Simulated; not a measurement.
# Ni4Hg4, HSE06: a self-consistent calculation at fixed positions

Program: an electronic-structure code (development build), plane waves with its own PAW datasets. The cell is strained, with displaced atoms. It was generated, and needn't be a real material.

## Input

Lengths are in Å, energies in eV and positions fractional. Keys for the starting density, mixing and convergence are left out.

```yaml
crystal:
  lattice:
    - [2.934299, -0.049479, -3.09344]
    - [-0.08473, 6.127215, 0.013525]
    - [2.994291, -0.035251, 3.150471]
  atoms:
    - { symbol: Ni, position: [0.985472, 0.24569, 0.506779] }
    - { symbol: Ni, position: [0.973449, 0.748118, 0.473703] }
    - { symbol: Ni, position: [0.49196, 0.260265, 0.989673] }
    - { symbol: Ni, position: [0.503227, 0.739473, 0.987248] }
    - { symbol: Hg, position: [0.009671, 0.013603, 0.010566] }
    - { symbol: Hg, position: [0.96371, 0.457136, 0.006928] }
    - { symbol: Hg, position: [0.485223, 0.996402, 0.467871] }
    - { symbol: Hg, position: [0.457766, 0.521462, 0.483887] }
kpoints:
  mp_grid: { grid: [3, 2, 3], shift: [0, 0, 0] }
magnetization:
  spin_polarized: false
scf:
  occupations: { method: fermi_dirac }
hamiltonian:
  pseudopotentials: { kind: paw }
  xc: hse06
basis:
  ecutwfc: 420
```

## Result

The hybrid ran on the mesh above. Its free energy and density were then corrected to a 4×3×4 mesh, by adding the change that a PBE run showed between the two meshes.

- Free energy: -78615.0894 eV per cell, -9826.8862 eV per atom (its zero depends on the PAW datasets)
- Valence electrons: 152
- k-points at the start of the run: 10
- Spin: not polarised

Electrons near each atom are the smooth valence density's integral over a sphere (radii in Å: Ni 1.38, Hg 1.40). The spheres may overlap, only waves up to 11 Å⁻¹ are summed, and the values aren't ionic charges.

| Atom | Electrons |
|---|---|
| Ni 1 | 17.90 |
| Ni 2 | 17.79 |
| Ni 3 | 17.97 |
| Ni 4 | 17.76 |
| Hg 5 | 18.89 |
| Hg 6 | 19.00 |
| Hg 7 | 18.88 |
| Hg 8 | 18.93 |

Long-wave Fourier components of the smooth valence density, as its integral over the cell times exp(-iG·r), in electrons:

| h k l | d, Å | Re | Im |
|---|---|---|---|
| 0 1 0 | 6.125 | -1.21 | -3.42 |
| 0 0 1 | 4.340 | 0.49 | -6.11 |
| 1 0 0 | 4.257 | -0.08 | 0.59 |
| 0 1 -1 | 3.570 | -4.48 | -5.15 |
| 1 -1 0 | 3.535 | 3.23 | 5.61 |
| 0 1 1 | 3.513 | 1.22 | -8.78 |
| 1 1 0 | 3.458 | 1.51 | -8.54 |
| 1 0 -1 | 3.122 | -4.82 | 3.97 |
| 0 2 0 | 3.063 | -6.78 | 0.42 |
| 1 0 1 | 2.963 | -5.88 | 1.24 |
| 1 -1 -1 | 2.787 | 4.78 | -4.06 |
| 1 1 -1 | 2.776 | 0.24 | -8.49 |
| 1 -1 1 | 2.697 | -0.40 | -2.39 |
| 1 1 1 | 2.638 | 4.94 | -5.49 |

This state isn't known to be the ground state.
